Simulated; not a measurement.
# Se6P2Au2, HSE06: a self-consistent calculation at fixed positions

Program: an electronic-structure code (development build), plane waves with its own PAW datasets. The cell is a known structure type with other elements put in, then strained and with its atoms displaced. It was generated, and needn't be a real material.

## Input

Lengths are in Å, energies in eV and positions fractional. Keys for the starting density, mixing and convergence are left out.

```yaml
crystal:
  lattice:
    - [6.557017, 0.007707, -0.128399]
    - [-3.192279, 5.640504, 0.075242]
    - [-2.158569, -2.007435, 6.845883]
  atoms:
    - { symbol: Se, position: [0.072909, 0.334753, 0.188962] }
    - { symbol: Se, position: [0.922823, 0.660063, 0.81122] }
    - { symbol: Se, position: [0.285874, 0.258047, 0.734974] }
    - { symbol: Se, position: [0.706326, 0.749507, 0.256816] }
    - { symbol: Se, position: [0.496753, 0.136537, 0.275273] }
    - { symbol: Se, position: [0.495414, 0.863867, 0.723888] }
    - { symbol: P, position: [0.448851, 0.438199, 0.326253] }
    - { symbol: P, position: [0.537748, 0.557365, 0.669333] }
    - { symbol: Au, position: [0.880089, 0.251154, 0.656299] }
    - { symbol: Au, position: [0.118335, 0.750235, 0.341328] }
kpoints:
  mp_grid: { grid: [2, 2, 2], shift: [0, 0, 0] }
magnetization:
  spin_polarized: false
scf:
  occupations: { method: fermi_dirac }
hamiltonian:
  pseudopotentials: { kind: paw }
  xc: hse06
basis:
  ecutwfc: 420
```

## Result

The hybrid ran on the mesh above. Its free energy and density were then corrected to a 4×4×3 mesh, by adding the change that a PBE run showed between the two meshes.

- Free energy: -60638.6742 eV per cell, -6063.8674 eV per atom (its zero depends on the PAW datasets)
- Valence electrons: 144
- k-points at the start of the run: 8
- Spin: not polarised

Electrons near each atom are the smooth valence density's integral over a sphere (radii in Å: Se 1.40, P 1.39, Au 1.40). The spheres may overlap, only waves up to 11 Å⁻¹ are summed, and the values aren't ionic charges.

| Atom | Electrons |
|---|---|
| Se 1 | 15.15 |
| Se 2 | 15.08 |
| Se 3 | 15.21 |
| Se 4 | 15.09 |
| Se 5 | 15.05 |
| Se 6 | 15.03 |
| P 7 | 5.32 |
| P 8 | 5.34 |
| Au 9 | 17.73 |
| Au 10 | 17.71 |

Long-wave Fourier components of the smooth valence density, as its integral over the cell times exp(-iG·r), in electrons:

| h k l | d, Å | Re | Im |
|---|---|---|---|
| 0 0 1 | 6.807 | -18.3 | -0.26 |
| 1 -1 0 | 5.576 | -8.36 | 0.84 |
| 0 1 0 | 5.418 | -3.76 | -0.33 |
| 1 0 -1 | 5.299 | 9.07 | 0.55 |
| 1 0 0 | 5.233 | 7.08 | -0.68 |
| 0 1 -1 | 4.973 | -14.7 | 1.86 |
| 1 -1 -1 | 4.639 | 17.3 | 0.44 |
| 1 -1 1 | 4.048 | 0.69 | -0.49 |
| 0 1 1 | 3.756 | 2.96 | -0.28 |
| 1 0 -2 | 3.584 | 0.89 | 0.36 |
| 1 0 1 | 3.522 | 0.25 | 0.98 |
| 0 0 2 | 3.403 | -74.4 | -1.50 |
| 0 1 -2 | 3.334 | 30.5 | -0.23 |
| 1 1 -1 | 3.281 | -31.6 | -0.39 |

This state isn't known to be the ground state.
